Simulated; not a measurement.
# Cs2Li2Cu2O8, a composed functional +U: a self-consistent calculation at fixed positions

Program: an electronic-structure code (development build), plane waves with its own PAW datasets. The cell is a known structure type with other elements put in, at an estimated volume. It was generated, and needn't be a real material.

## Input

Lengths are in Å, energies in eV and positions fractional. Keys for the starting density, mixing and convergence are left out.

```yaml
crystal:
  lattice:
    - [5.59515836, 0.0, 0.0]
    - [-2.79757868, 4.84555189, 0.0]
    - [0.0, 0.0, 9.36827999]
  atoms:
    - { symbol: Cs, position: [0.0, 0.0, 0.0], spin: 0.0 }
    - { symbol: Cs, position: [0.0, 0.0, 0.5], spin: 0.0 }
    - { symbol: Li, position: [0.3333, 0.6667, 0.18], spin: 0.0 }
    - { symbol: Li, position: [0.6666, 0.3333, 0.68], spin: 0.0 }
    - { symbol: Cu, position: [0.3333, 0.6667, 0.792], spin: 1.0 }
    - { symbol: Cu, position: [0.6666, 0.3333, 0.292], spin: -1.0 }
    - { symbol: O, position: [0.3333, 0.6667, 0.969], spin: 0.0 }
    - { symbol: O, position: [0.6666, 0.3333, 0.469], spin: 0.0 }
    - { symbol: O, position: [0.409, 0.368, 0.2345], spin: 0.0 }
    - { symbol: O, position: [0.041, 0.409, 0.7345], spin: 0.0 }
    - { symbol: O, position: [0.632, 0.041, 0.2345], spin: 0.0 }
    - { symbol: O, position: [0.591, 0.632, 0.7345], spin: 0.0 }
    - { symbol: O, position: [0.959, 0.591, 0.2345], spin: 0.0 }
    - { symbol: O, position: [0.368, 0.959, 0.7345], spin: 0.0 }
  symmetry: { detect: false, time_reversal: true }
kpoints:
  mp_grid: { grid: [4, 4, 2], shift: [0.0, 0.0, 0.5] }
magnetization:
  spin_polarized: true
scf:
  occupations: { method: fermi_dirac }
  lower_state_search: "off"
hamiltonian:
  pseudopotentials: { kind: paw }
  xc:
    exchange: { pbe: { weight: 1.0, kappa: 1.024, mu: 0.1383 } }
    correlation: { pbesol: 1.0 }
  hubbard:
    projectors: all-electron-ortho-atomic
    sites:
      - { species: Cu, l: d, u_eff: 2.64 }
      - { species: O, l: p, u_eff: 4.17 }
basis:
  ecutwfc: 420
```

## Result

- Free energy: -29277.0148 eV per cell, -2091.2153 eV per atom (its zero depends on the PAW datasets)
- Energy extrapolated to zero smearing: -29277.0136 eV per cell
- Valence electrons: 110
- k-points at the start of the run: 16
- Spin: collinear
- Total spin moment of the cell: about 0.0 μB

Electrons near each atom are the smooth valence density's integral over a sphere (radii in Å: Cs 1.40, Li 1.40, Cu 1.40, O 0.95). The spheres may overlap, only waves up to 11 Å⁻¹ are summed, and the values aren't ionic charges. The spin moments are the program's own, from other spheres that don't overlap.

| Atom | Electrons | Spin moment, μB |
|---|---|---|
| Cs 1 | 6.70 | 0.00 |
| Cs 2 | 6.70 | 0.00 |
| Li 3 | 3.44 | 0.00 |
| Li 4 | 3.44 | 0.00 |
| Cu 5 | 22.16 | 1.05 |
| Cu 6 | 22.16 | -1.05 |
| O 7 | 5.61 | 0.68 |
| O 8 | 5.61 | -0.68 |
| O 9 | 5.59 | -0.76 |
| O 10 | 5.61 | 0.72 |
| O 11 | 5.61 | -0.72 |
| O 12 | 5.59 | 0.76 |
| O 13 | 5.61 | -0.72 |
| O 14 | 5.61 | 0.72 |

Long-wave Fourier components of the smooth valence density, as its integral over the cell times exp(-iG·r), in electrons:

| h k l | d, Å | Re | Im |
|---|---|---|---|
| 0 1 0 | 4.846 | -19.0 | 0.00 |
| 1 0 0 | 4.846 | -19.0 | -0.01 |
| 1 -1 0 | 4.846 | -19.0 | -0.01 |
| 0 0 2 | 4.684 | -42.5 | 10.8 |
| 0 1 1 | 4.304 | -30.1 | 17.7 |
| 0 1 -1 | 4.304 | 30.1 | 17.7 |
| 1 0 1 | 4.304 | 30.1 | -17.6 |
| 1 0 -1 | 4.304 | -30.1 | -17.6 |
| 1 -1 1 | 4.304 | -30.1 | 17.5 |
| 1 -1 -1 | 4.304 | 30.1 | 17.5 |
| 0 1 2 | 3.368 | 22.2 | -6.88 |
| 0 1 -2 | 3.368 | 22.2 | 6.88 |
| 1 0 2 | 3.368 | 22.3 | -6.73 |
| 1 0 -2 | 3.368 | 22.3 | 6.74 |

This state isn't known to be the ground state.
